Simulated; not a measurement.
# Cd8Cl3O4, BLYP: a self-consistent calculation at fixed positions

Program: an electronic-structure code (development build), plane waves with its own PAW datasets. The cell is a crystal's, with a point defect. It was generated, and needn't be a real material.

## Input

Lengths are in Å, energies in eV and positions fractional. Keys for the starting density, mixing and convergence are left out.

```yaml
crystal:
  lattice:
    - [-0.171377, 6.600871, -0.013448]
    - [8.123754, -3.516504, 0.060035]
    - [1.191838, -0.020462, -6.185575]
  atoms:
    - { symbol: Cd, position: [0.753916, 0.834889, 0.792414] }
    - { symbol: Cd, position: [0.891467, 0.141612, 0.730928] }
    - { symbol: Cd, position: [0.268853, 0.170185, 0.204203] }
    - { symbol: Cd, position: [0.117551, 0.85018, 0.319937] }
    - { symbol: Cd, position: [0.313642, 0.487508, 0.819688] }
    - { symbol: Cd, position: [0.83606, 0.500946, 0.727779] }
    - { symbol: Cd, position: [0.664384, 0.475801, 0.213472] }
    - { symbol: Cd, position: [0.157057, 0.5054, 0.28914] }
    - { symbol: Cl, position: [0.477572, 0.249195, 0.678267] }
    - { symbol: Cl, position: [0.194367, 0.754692, 0.778967] }
    - { symbol: Cl, position: [0.777959, 0.22745, 0.169064] }
    - { symbol: O, position: [0.656726, 0.591659, 0.86591] }
    - { symbol: O, position: [0.074358, 0.372448, 0.639086] }
    - { symbol: O, position: [0.360699, 0.419142, 0.162822] }
    - { symbol: O, position: [0.992682, 0.631173, 0.3332] }
kpoints:
  mp_grid: { grid: [3, 3, 3], shift: [0.0, 0.0, 0.5] }
magnetization:
  spin_polarized: false
scf:
  occupations: { method: fermi_dirac }
  lower_state_search: "off"
hamiltonian:
  pseudopotentials: { kind: paw }
  xc: blyp
basis:
  ecutwfc: 420
```

## Result

- Free energy: -71688.6070 eV per cell, -4779.2405 eV per atom (its zero depends on the PAW datasets)
- Energy extrapolated to zero smearing: -71688.5696 eV per cell
- Valence electrons: 205
- k-points at the start of the run: 14
- Spin: not polarised

Electrons near each atom are the smooth valence density's integral over a sphere (radii in Å: Cd 1.40, Cl 1.28, O 0.95). The spheres may overlap, only waves up to 11 Å⁻¹ are summed, and the values aren't ionic charges.

| Atom | Electrons |
|---|---|
| Cd 1 | 19.03 |
| Cd 2 | 19.12 |
| Cd 3 | 18.93 |
| Cd 4 | 19.39 |
| Cd 5 | 19.04 |
| Cd 6 | 18.91 |
| Cd 7 | 19.07 |
| Cd 8 | 19.13 |
| Cl 9 | 6.22 |
| Cl 10 | 6.23 |
| Cl 11 | 6.20 |
| O 12 | 5.81 |
| O 13 | 5.78 |
| O 14 | 5.84 |
| O 15 | 5.90 |

Long-wave Fourier components of the smooth valence density, as its integral over the cell times exp(-iG·r), in electrons:

| h k l | d, Å | Re | Im |
|---|---|---|---|
| 0 1 0 | 7.895 | -49.7 | -9.21 |
| 1 -1 0 | 6.202 | 18.4 | -8.58 |
| 0 0 1 | 6.193 | 6.49 | 5.78 |
| 1 0 0 | 5.974 | 29.3 | -3.87 |
| 0 1 1 | 5.373 | -13.6 | -0.82 |
| 1 -1 -1 | 4.540 | 66.9 | 1.12 |
| 0 1 -1 | 4.491 | 0.54 | -6.95 |
| 1 0 1 | 4.464 | -67.9 | 7.43 |
| 1 -1 1 | 4.240 | -23.5 | 12.3 |
| 1 -2 0 | 4.223 | -5.16 | 5.28 |
| 1 0 -1 | 4.152 | 24.2 | 3.43 |
| 1 1 0 | 4.012 | 2.66 | 13.2 |
| 0 2 0 | 3.947 | 28.1 | 4.49 |
| 1 -2 -1 | 3.750 | 0.25 | 1.71 |

This state isn't known to be the ground state.
